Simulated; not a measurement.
# Na2MgC2O6, a composed functional: a self-consistent calculation at fixed positions

Program: an electronic-structure code (development build), plane waves with its own PAW datasets. The cell is strained, with displaced atoms. It was generated, and needn't be a real material.

## Input

Lengths are in Å, energies in eV and positions fractional. Keys for the starting density, mixing and convergence are left out.

```yaml
crystal:
  lattice:
    - [2.492141, 4.372121, 0.021286]
    - [-2.582221, 4.424129, 0.026388]
    - [0.02438, -2.901617, 5.593624]
  atoms:
    - { symbol: Na, position: [0.198303, 0.184369, 0.594272] }
    - { symbol: Na, position: [0.800914, 0.790371, 0.393394] }
    - { symbol: Mg, position: [0.017704, 0.981393, 0.993961] }
    - { symbol: C, position: [0.592874, 0.59298, 0.778843] }
    - { symbol: C, position: [0.403637, 0.413644, 0.239307] }
    - { symbol: O, position: [0.820999, 0.315049, 0.797129] }
    - { symbol: O, position: [0.661627, 0.806762, 0.753082] }
    - { symbol: O, position: [0.286154, 0.66043, 0.760092] }
    - { symbol: O, position: [0.192364, 0.718875, 0.250243] }
    - { symbol: O, position: [0.329164, 0.214168, 0.237755] }
    - { symbol: O, position: [0.698465, 0.308546, 0.222629] }
kpoints:
  mp_grid: { grid: [4, 4, 3], shift: [0.0, 0.0, 0.5] }
magnetization:
  spin_polarized: false
scf:
  occupations: { method: fermi_dirac }
  lower_state_search: "off"
hamiltonian:
  pseudopotentials: { kind: paw }
  xc: { exchange: { b88: 0.41, pbe: 0.59 }, correlation: pbe }
basis:
  ecutwfc: 420
```

## Result

- Free energy: -8814.2825 eV per cell, -801.2984 eV per atom (its zero depends on the PAW datasets)
- Energy extrapolated to zero smearing: -8814.2825 eV per cell
- Valence electrons: 72
- k-points at the start of the run: 26
- Spin: not polarised

Electrons near each atom are the smooth valence density's integral over a sphere (radii in Å: Na 1.40, Mg 1.40, C 1.06, O 0.95). The spheres may overlap, only waves up to 11 Å⁻¹ are summed, and the values aren't ionic charges.

| Atom | Electrons |
|---|---|
| Na 1 | 8.33 |
| Na 2 | 8.30 |
| Mg 3 | 9.30 |
| C 4 | 5.19 |
| C 5 | 5.63 |
| O 6 | 5.91 |
| O 7 | 5.84 |
| O 8 | 5.87 |
| O 9 | 5.86 |
| O 10 | 6.03 |
| O 11 | 5.90 |

Long-wave Fourier components of the smooth valence density, as the integral over the cell of the density times exp(-iG·r), in electrons:

| h k l | d, Å | Re | Im |
|---|---|---|---|
| 0 0 1 | 5.609 | 0.06 | -0.41 |
| 0 1 0 | 4.295 | 3.47 | 1.11 |
| 1 1 -1 | 4.243 | 2.27 | 0.28 |
| 1 0 0 | 4.221 | 4.28 | -1.40 |
| 1 1 0 | 3.914 | 6.00 | -0.24 |
| 0 1 -1 | 3.911 | 6.26 | -0.85 |
| 1 0 -1 | 3.863 | 6.34 | 0.59 |
| 0 1 1 | 3.063 | -0.71 | -1.31 |
| 1 0 1 | 3.032 | 1.29 | 1.66 |
| 1 1 -2 | 3.023 | 1.33 | -3.10 |
| 0 0 2 | 2.805 | -17.6 | 2.27 |
| 1 1 1 | 2.687 | 29.6 | -0.31 |
| 0 1 -2 | 2.672 | 26.4 | 0.79 |
| 1 0 -2 | 2.659 | 26.6 | -2.19 |

This state isn't known to be the ground state.
